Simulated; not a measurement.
# Cu4S8Tm4, PBE: a self-consistent calculation at fixed positions

Program: an electronic-structure code (development build), plane waves with its own PAW datasets. The cell is a slab in vacuum. It was generated, and needn't be a real material.

## Input

Lengths are in Å, energies in eV and positions fractional. Keys for the starting density, mixing and convergence are left out.

```yaml
crystal:
  lattice:
    - [3.886754, 0.0, 0.0]
    - [-0.105227, 13.387084, 0.0]
    - [0.0, 0.0, 15.049275]
  atoms:
    - { symbol: Cu, position: [0.747961, 0.450183, 0.309127] }
    - { symbol: Cu, position: [0.248725, 0.060246, 0.095856] }
    - { symbol: Cu, position: [0.751408, 0.947066, 0.190332] }
    - { symbol: Cu, position: [0.258432, 0.564658, 0.401669] }
    - { symbol: S, position: [0.747691, 0.461992, 0.038779] }
    - { symbol: S, position: [0.246254, 0.04637, 0.25117] }
    - { symbol: S, position: [0.746059, 0.963347, 0.032309] }
    - { symbol: S, position: [0.246692, 0.539785, 0.240496] }
    - { symbol: S, position: [0.741452, 0.296885, 0.235666] }
    - { symbol: S, position: [0.226054, 0.208787, 0.024532] }
    - { symbol: S, position: [0.745214, 0.797499, 0.256665] }
    - { symbol: S, position: [0.239344, 0.712033, 0.041918] }
    - { symbol: Tm, position: [0.732797, 0.146972, 0.353152] }
    - { symbol: Tm, position: [0.242709, 0.371304, 0.136416] }
    - { symbol: Tm, position: [0.746856, 0.637752, 0.14226] }
    - { symbol: Tm, position: [0.247803, 0.873015, 0.353786] }
kpoints:
  mp_grid: { grid: [5, 2, 1], shift: [0.0, 0.5, 0.0] }
magnetization:
  spin_polarized: false
scf:
  occupations: { method: fermi_dirac }
  lower_state_search: "off"
hamiltonian:
  pseudopotentials: { kind: paw }
  xc: pbe
basis:
  ecutwfc: 420
```

## Result

- Free energy: -85370.6018 eV per cell, -5335.6626 eV per atom (its zero depends on the PAW datasets)
- Energy extrapolated to zero smearing: -85369.7438 eV per cell
- Valence electrons: 216
- k-points at the start of the run: 5
- Spin: not polarised

Electrons near each atom are the smooth valence density's integral over a sphere (radii in Å: Cu 1.40, S 1.32, Tm 1.40). The spheres may overlap, only waves up to 11 Å⁻¹ are summed, and the values aren't ionic charges.

| Atom | Electrons |
|---|---|
| Cu 1 | 18.29 |
| Cu 2 | 18.43 |
| Cu 3 | 18.54 |
| Cu 4 | 18.03 |
| S 5 | 5.18 |
| S 6 | 5.39 |
| S 7 | 5.04 |
| S 8 | 5.37 |
| S 9 | 5.43 |
| S 10 | 5.07 |
| S 11 | 5.45 |
| S 12 | 5.13 |
| Tm 13 | 20.85 |
| Tm 14 | 20.88 |
| Tm 15 | 20.84 |
| Tm 16 | 20.90 |

Long-wave Fourier components of the smooth valence density, as the integral over the cell of the density times exp(-iG·r), in electrons:

| h k l | d, Å | Re | Im |
|---|---|---|---|
| 0 0 1 | 15.049 | 25.6 | -155 |
| 0 1 0 | 13.387 | -0.84 | -0.38 |
| 0 1 1 | 10.002 | 4.87 | -6.50 |
| 0 1 -1 | 10.002 | 3.76 | -7.36 |
| 0 0 2 | 7.525 | -35.2 | -10.5 |
| 0 2 0 | 6.694 | 43.6 | -2.47 |
| 0 1 2 | 6.559 | -4.60 | -0.01 |
| 0 1 -2 | 6.559 | 1.77 | -2.26 |
| 0 2 1 | 6.116 | 7.75 | -32.1 |
| 0 2 -1 | 6.116 | -4.86 | 33.4 |
| 0 0 3 | 5.016 | 16.4 | -44.2 |
| 0 2 2 | 5.001 | -8.34 | -24.8 |
| 0 2 -2 | 5.001 | -10.3 | -20.6 |
| 0 1 3 | 4.697 | 10.7 | -4.68 |

This state isn't known to be the ground state. Spin polarisation was switched off, and a magnetic state may lie much lower.
